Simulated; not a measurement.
# Ca4Cd2As4, a composed functional: a self-consistent calculation at fixed positions

Program: an electronic-structure code (development build), plane waves with its own PAW datasets. The cell is a known structure type with other elements put in, at an estimated volume. It was generated, and needn't be a real material.

## Input

Lengths are in Å, energies in eV and positions fractional. Keys for the starting density, mixing and convergence are left out.

```yaml
crystal:
  lattice:
    - [4.349983, 0.0, 0.0]
    - [2.174991, -8.269654, 0.0]
    - [0.0, 0.0, -7.424784]
  atoms:
    - { symbol: Ca, position: [0.29708, 0.40584, 0.39476] }
    - { symbol: Ca, position: [0.70292, 0.59416, 0.89476] }
    - { symbol: Ca, position: [0.46603, 0.06794, 0.73448] }
    - { symbol: Ca, position: [0.53397, 0.93206, 0.23448] }
    - { symbol: Cd, position: [0.09575, 0.8085, 0.57788] }
    - { symbol: Cd, position: [0.90425, 0.1915, 0.07788] }
    - { symbol: As, position: [0.06294, 0.87412, 0.94128] }
    - { symbol: As, position: [0.93706, 0.12588, 0.44128] }
    - { symbol: As, position: [0.32509, 0.34982, 0.98596] }
    - { symbol: As, position: [0.67491, 0.65018, 0.48596] }
kpoints:
  mp_grid: { grid: [3, 1, 2], shift: [0, 0, 0] }
magnetization:
  spin_polarized: false
scf:
  occupations: { method: methfessel_paxton, width: 0.071 }
hamiltonian:
  pseudopotentials: { kind: paw }
  xc: { exchange: pbesol, correlation: pbesol, exx: { coeff: 0.228 } }
basis:
  ecutwfc: 420
```

## Result

The hybrid ran on the mesh above. Its free energy and density were then corrected to a 4×2×3 mesh, by adding the change that a PBEsol run showed between the two meshes.

- Free energy: -42923.8777 eV per cell, -4292.3878 eV per atom (its zero depends on the PAW datasets)
- Valence electrons: 140
- k-points at the start of the run: 4
- Spin: not polarised

Electrons near each atom are the smooth valence density's integral over a sphere (radii in Å: Ca 1.40, Cd 1.40, As 1.40). The spheres may overlap, only waves up to 11 Å⁻¹ are summed, and the values aren't ionic charges.

| Atom | Electrons |
|---|---|
| Ca 1 | 8.33 |
| Ca 2 | 8.33 |
| Ca 3 | 8.39 |
| Ca 4 | 8.39 |
| Cd 5 | 18.84 |
| Cd 6 | 18.84 |
| As 7 | 14.10 |
| As 8 | 14.10 |
| As 9 | 14.14 |
| As 10 | 14.14 |

Long-wave Fourier components of the smooth valence density, as the integral over the cell of the density times exp(-iG·r), in electrons:

| h k l | d, Å | Re | Im |
|---|---|---|---|
| 0 1 0 | 8.270 | 18.3 | 0.00 |
| 0 1 1 | 5.525 | -19.1 | -25.0 |
| 0 1 -1 | 5.525 | 19.1 | -25.0 |
| 1 0 0 | 4.207 | 20.0 | 0.00 |
| 1 1 0 | 4.207 | 20.0 | 0.00 |
| 0 2 0 | 4.135 | -17.0 | 0.00 |
| 0 0 2 | 3.712 | 46.9 | 4.41 |
| 1 0 1 | 3.660 | 8.08 | -3.47 |
| 1 0 -1 | 3.660 | -8.08 | -3.47 |
| 1 1 1 | 3.660 | -8.09 | 3.48 |
| 1 1 -1 | 3.660 | 8.09 | 3.48 |
| 0 2 1 | 3.612 | -2.67 | 16.5 |
| 0 2 -1 | 3.612 | 2.67 | 16.5 |
| 1 2 0 | 3.415 | 22.8 | 0.00 |

This state isn't known to be the ground state.
